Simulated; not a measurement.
# Ba4Fe2Al5S4, PBE: a self-consistent calculation at fixed positions

Program: an electronic-structure code (development build), plane waves with its own PAW datasets. The cell is disordered. It was generated, and needn't be a real material.

## Input

Lengths are in Å, energies in eV and positions fractional. Keys for the starting density, mixing and convergence are left out.

```yaml
crystal:
  lattice:
    - [8.326486, -1.810247, -0.377506]
    - [0.498588, 6.230502, -1.189309]
    - [0.115945, 1.131548, 6.99707]
  atoms:
    - { symbol: Ba, position: [0.513888, 0.612205, 0.021231] }
    - { symbol: Ba, position: [0.747439, 0.116277, 0.634742] }
    - { symbol: Ba, position: [0.116704, 0.702638, 0.168491] }
    - { symbol: Ba, position: [0.18823, 0.173814, 0.852413] }
    - { symbol: Fe, position: [0.675188, 0.59956, 0.627468] }
    - { symbol: Fe, position: [0.377997, 0.994372, 0.4965] }
    - { symbol: Al, position: [0.846517, 0.981607, 0.041019] }
    - { symbol: Al, position: [0.2578, 0.284771, 0.29041] }
    - { symbol: Al, position: [0.790196, 0.761539, 0.328576] }
    - { symbol: Al, position: [0.560119, 0.12394, 0.009665] }
    - { symbol: Al, position: [0.216357, 0.693217, 0.742141] }
    - { symbol: S, position: [0.020669, 0.464052, 0.525381] }
    - { symbol: S, position: [0.995571, 0.092496, 0.345478] }
    - { symbol: S, position: [0.384073, 0.458286, 0.586684] }
    - { symbol: S, position: [0.939823, 0.759773, 0.785794] }
kpoints:
  mp_grid: { grid: [2, 3, 3], shift: [0.0, 0.0, 0.0] }
magnetization:
  spin_polarized: false
scf:
  occupations: { method: fermi_dirac }
  lower_state_search: "off"
hamiltonian:
  pseudopotentials: { kind: paw }
  xc: pbe
basis:
  ecutwfc: 420
```

## Result

- Free energy: -39053.3227 eV per cell, -2603.5548 eV per atom (its zero depends on the PAW datasets)
- Energy extrapolated to zero smearing: -39053.0124 eV per cell
- Valence electrons: 111
- k-points at the start of the run: 10
- Spin: not polarised

Electrons near each atom are the smooth valence density's integral over a sphere (radii in Å: Ba 1.40, Fe 1.40, Al 1.40, S 1.32). The spheres may overlap, only waves up to 11 Å⁻¹ are summed, and the values aren't ionic charges.

| Atom | Electrons |
|---|---|
| Ba 1 | 7.45 |
| Ba 2 | 7.47 |
| Ba 3 | 7.48 |
| Ba 4 | 7.46 |
| Fe 5 | 15.29 |
| Fe 6 | 15.12 |
| Al 7 | 2.18 |
| Al 8 | 2.05 |
| Al 9 | 2.03 |
| Al 10 | 1.84 |
| Al 11 | 2.12 |
| S 12 | 5.29 |
| S 13 | 5.38 |
| S 14 | 5.30 |
| S 15 | 5.35 |

Long-wave Fourier components of the smooth valence density, as its integral over the cell times exp(-iG·r), in electrons:

| h k l | d, Å | Re | Im |
|---|---|---|---|
| 1 0 0 | 8.446 | -5.10 | -3.01 |
| 0 0 1 | 7.071 | -22.8 | 16.5 |
| 0 1 0 | 6.310 | 1.28 | 10.2 |
| 1 0 -1 | 5.606 | 19.1 | 3.20 |
| 1 -1 0 | 5.389 | 10.8 | -8.14 |
| 1 0 1 | 5.255 | -3.19 | -10.2 |
| 0 1 -1 | 4.792 | -4.83 | 9.83 |
| 1 1 0 | 4.777 | -6.01 | -12.7 |
| 0 1 1 | 4.629 | -4.28 | -3.75 |
| 1 -1 -1 | 4.311 | 3.95 | -2.74 |
| 1 -1 1 | 4.261 | 11.4 | 17.7 |
| 2 0 0 | 4.223 | -2.96 | -1.46 |
| 1 1 -1 | 4.080 | 5.15 | 17.8 |
| 1 1 1 | 3.847 | 17.8 | 9.48 |

This state isn't known to be the ground state.
